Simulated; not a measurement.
# Bi2H2O2, a composed functional: a self-consistent calculation at fixed positions

Program: an electronic-structure code (development build), plane waves with its own PAW datasets. The cell is a known structure type with other elements put in, at an estimated volume. It was generated, and needn't be a real material.

## Input

Lengths are in Å, energies in eV and positions fractional. Keys for the starting density, mixing and convergence are left out.

```yaml
crystal:
  lattice:
    - [3.494183, 0.0, 0.0]
    - [0.0, 3.494183, 0.0]
    - [0.0, 0.0, 7.671194]
  atoms:
    - { symbol: Bi, position: [0.0, 0.5, 0.67] }
    - { symbol: Bi, position: [0.5, 0.0, 0.33] }
    - { symbol: H, position: [0.0, 0.5, 0.133] }
    - { symbol: H, position: [0.5, 0.0, 0.867] }
    - { symbol: O, position: [0.0, 0.0, 0.0] }
    - { symbol: O, position: [0.5, 0.5, 0.0] }
kpoints:
  mp_grid: { grid: [3, 3, 2], shift: [0, 0, 0] }
magnetization:
  spin_polarized: false
scf:
  occupations: { method: fermi_dirac, width: 0.0567 }
hamiltonian:
  pseudopotentials: { kind: paw }
  xc: { preset: r2scan0, exx: 0.242 }
basis:
  ecutwfc: 500
```

## Result

The hybrid ran on the mesh above. Its free energy and density were then corrected to a 5×5×3 mesh, by adding the change that an r2SCAN run showed between the two meshes.

- Free energy: -25971.7792 eV per cell, -4328.6299 eV per atom (its zero depends on the PAW datasets)
- Valence electrons: 44
- k-points at the start of the run: 6
- Spin: not polarised

Electrons near each atom are the smooth valence density's integral over a sphere (radii in Å: Bi 1.40, H 0.66, O 0.95). The spheres may overlap, only waves up to 11 Å⁻¹ are summed, and the values aren't ionic charges.

| Atom | Electrons |
|---|---|
| Bi 1 | 12.58 |
| Bi 2 | 12.58 |
| H 3 | 0.34 |
| H 4 | 0.34 |
| O 5 | 5.28 |
| O 6 | 5.28 |

Long-wave Fourier components of the smooth valence density, as its integral over the cell times exp(-iG·r), in electrons:

| h k l | d, Å | Re | Im |
|---|---|---|---|
| 0 0 1 | 7.671 | -0.02 | 0.00 |
| 0 0 2 | 3.836 | -0.48 | 0.00 |
| 0 1 1 | 3.180 | 0.00 | -13.7 |
| 0 1 -1 | 3.180 | 0.00 | 13.7 |
| 1 0 1 | 3.180 | 0.00 | 13.7 |
| 1 0 -1 | 3.180 | 0.00 | -13.7 |
| 0 1 2 | 2.583 | 0.00 | 11.9 |
| 0 1 -2 | 2.583 | 0.00 | -11.9 |
| 1 0 2 | 2.583 | 0.00 | -11.9 |
| 1 0 -2 | 2.583 | 0.00 | 11.9 |
| 0 0 3 | 2.557 | 20.3 | 0.00 |
| 1 1 0 | 2.471 | -5.44 | 0.00 |
| 1 -1 0 | 2.471 | -5.44 | 0.00 |
| 1 1 1 | 2.352 | 12.2 | 0.00 |

This state isn't known to be the ground state.
